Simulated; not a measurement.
# Sn4Cu4La2, r2SCAN: a self-consistent calculation at fixed positions

Program: an electronic-structure code (development build), plane waves with its own PAW datasets. The cell is a crystal's, with a point defect. It was generated, and needn't be a real material.

## Input

Lengths are in Å, energies in eV and positions fractional. Keys for the starting density, mixing and convergence are left out.

```yaml
crystal:
  lattice:
    - [4.407389, -0.055207, 0.048372]
    - [-0.055207, 4.633375, -0.070655]
    - [0.113875, -0.166335, 10.635661]
  atoms:
    - { symbol: Sn, position: [0.010147, 0.497153, 0.877785] }
    - { symbol: Sn, position: [0.482956, 0.973879, 0.123302] }
    - { symbol: Cu, position: [0.000364, 0.506847, 0.628957] }
    - { symbol: Cu, position: [0.550827, 0.994034, 0.363936] }
    - { symbol: La, position: [0.996583, 0.481385, 0.252163] }
    - { symbol: La, position: [0.468501, 0.010487, 0.766095] }
    - { symbol: Sn, position: [0.016587, 0.988745, 0.504309] }
    - { symbol: Cu, position: [0.475946, 0.489635, 0.498841] }
    - { symbol: Cu, position: [0.024473, 0.984139, 0.982121] }
    - { symbol: Sn, position: [0.493428, 0.529885, 0.967956] }
kpoints:
  mp_grid: { grid: [4, 4, 2], shift: [0.5, 0.5, 0.5] }
magnetization:
  spin_polarized: false
scf:
  occupations: { method: methfessel_paxton, width: 0.2739 }
  lower_state_search: "off"
hamiltonian:
  pseudopotentials: { kind: paw }
  xc: r2scan
basis:
  ecutwfc: 500
```

## Result

- Free energy: -63208.6953 eV per cell, -6320.8695 eV per atom (its zero depends on the PAW datasets)
- Energy extrapolated to zero smearing: -63208.6926 eV per cell
- Valence electrons: 154
- k-points at the start of the run: 16
- Spin: not polarised

Electrons near each atom are the smooth valence density's integral over a sphere (radii in Å: Sn 1.40, Cu 1.40, La 1.40). The spheres may overlap, only waves up to 11 Å⁻¹ are summed, and the values aren't ionic charges.

| Atom | Electrons |
|---|---|
| Sn 1 | 12.86 |
| Sn 2 | 12.51 |
| Cu 3 | 18.53 |
| Cu 4 | 18.55 |
| La 5 | 8.10 |
| La 6 | 8.20 |
| Sn 7 | 12.33 |
| Cu 8 | 18.32 |
| Cu 9 | 18.74 |
| Sn 10 | 12.83 |

Long-wave Fourier components of the smooth valence density, as its integral over the cell times exp(-iG·r), in electrons:

| h k l | d, Å | Re | Im |
|---|---|---|---|
| 0 0 1 | 10.630 | -5.48 | 4.30 |
| 0 0 2 | 5.315 | 38.6 | 9.59 |
| 0 1 0 | 4.631 | 0.15 | 5.06 |
| 1 0 0 | 4.406 | 0.98 | -4.39 |
| 0 1 -1 | 4.294 | 13.2 | 30.3 |
| 0 1 1 | 4.199 | 14.0 | -22.2 |
| 1 0 1 | 4.101 | 15.7 | 21.9 |
| 1 0 -1 | 4.040 | 5.16 | -30.1 |
| 0 1 -2 | 3.545 | -1.92 | -9.00 |
| 0 0 3 | 3.543 | 8.43 | 12.9 |
| 0 1 2 | 3.440 | -0.18 | 16.2 |
| 1 0 2 | 3.428 | -2.89 | -19.3 |
| 1 0 -2 | 3.357 | 5.83 | 7.75 |
| 1 -1 0 | 3.231 | -8.48 | 3.10 |

This state isn't known to be the ground state.
